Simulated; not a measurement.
# BSe9Bi5, r2SCAN: a self-consistent calculation at fixed positions

Program: an electronic-structure code (development build), plane waves with its own PAW datasets. The cell is a crystal's, with a point defect. It was generated, and needn't be a real material.

## Input

Lengths are in Å, energies in eV and positions fractional. Keys for the starting density, mixing and convergence are left out.

```yaml
crystal:
  lattice:
    - [-0.026752, 4.143985, 0.008603]
    - [6.933458, -2.117782, 0.060632]
    - [1.78572, -0.043799, -14.334711]
  atoms:
    - { symbol: B, position: [0.507442, 0.016067, 0.503913] }
    - { symbol: Se, position: [0.163209, 0.194472, 0.770979] }
    - { symbol: Se, position: [0.905185, 0.810265, 0.227902] }
    - { symbol: Se, position: [0.188059, 0.416607, 0.137435] }
    - { symbol: Se, position: [0.724641, 0.564905, 0.880236] }
    - { symbol: Bi, position: [0.418797, 0.850141, 0.836662] }
    - { symbol: Bi, position: [0.566689, 0.100312, 0.190486] }
    - { symbol: Bi, position: [0.213303, 0.255611, 0.934591] }
    - { symbol: Bi, position: [0.850973, 0.706188, 0.048808] }
    - { symbol: Se, position: [0.122784, 0.233063, 0.537752] }
    - { symbol: Se, position: [0.811424, 0.685354, 0.464481] }
    - { symbol: Se, position: [0.542708, 0.040646, 0.990325] }
    - { symbol: Bi, position: [0.808964, 0.519319, 0.639427] }
    - { symbol: Se, position: [0.365863, 0.767934, 0.652147] }
    - { symbol: Se, position: [0.592568, 0.222462, 0.345657] }
kpoints:
  mp_grid: { grid: [5, 3, 2], shift: [0.0, 0.5, 0.0] }
magnetization:
  spin_polarized: false
scf:
  occupations: { method: gaussian, width: 0.1842 }
  lower_state_search: "off"
hamiltonian:
  pseudopotentials: { kind: paw }
  xc: r2scan
basis:
  ecutwfc: 500
```

## Result

- Free energy: -111510.1449 eV per cell, -7434.0097 eV per atom (its zero depends on the PAW datasets)
- Energy extrapolated to zero smearing: -111510.0947 eV per cell
- Valence electrons: 222
- k-points at the start of the run: 16
- Spin: not polarised

Electrons near each atom are the smooth valence density's integral over a sphere (radii in Å: B 1.15, Se 1.40, Bi 1.40). The spheres may overlap, only waves up to 11 Å⁻¹ are summed, and the values aren't ionic charges.

| Atom | Electrons |
|---|---|
| B 1 | 1.88 |
| Se 2 | 15.07 |
| Se 3 | 14.93 |
| Se 4 | 14.90 |
| Se 5 | 15.19 |
| Bi 6 | 12.74 |
| Bi 7 | 12.79 |
| Bi 8 | 13.04 |
| Bi 9 | 12.73 |
| Se 10 | 14.72 |
| Se 11 | 14.76 |
| Se 12 | 15.33 |
| Bi 13 | 12.77 |
| Se 14 | 15.10 |
| Se 15 | 14.90 |

Long-wave Fourier components of the smooth valence density, as its integral over the cell times exp(-iG·r), in electrons:

| h k l | d, Å | Re | Im |
|---|---|---|---|
| 0 0 1 | 14.351 | 20.6 | 11.2 |
| 0 0 2 | 7.175 | 5.10 | -6.89 |
| 0 1 0 | 6.875 | 2.03 | -2.81 |
| 0 1 1 | 6.496 | 1.14 | -11.5 |
| 0 1 -1 | 5.941 | 15.9 | 8.15 |
| 0 1 2 | 5.274 | 3.35 | 10.0 |
| 0 0 3 | 4.784 | -15.2 | 19.3 |
| 0 1 -2 | 4.703 | -20.4 | -10.9 |
| 0 1 3 | 4.155 | 5.54 | 4.33 |
| 1 -1 0 | 3.981 | 11.2 | -18.3 |
| 1 0 0 | 3.954 | -5.10 | 7.56 |
| 1 -1 -1 | 3.874 | 10.2 | -0.64 |
| 1 0 1 | 3.840 | 13.3 | -8.87 |
| 1 -1 1 | 3.800 | -12.4 | 9.03 |

This state isn't known to be the ground state.
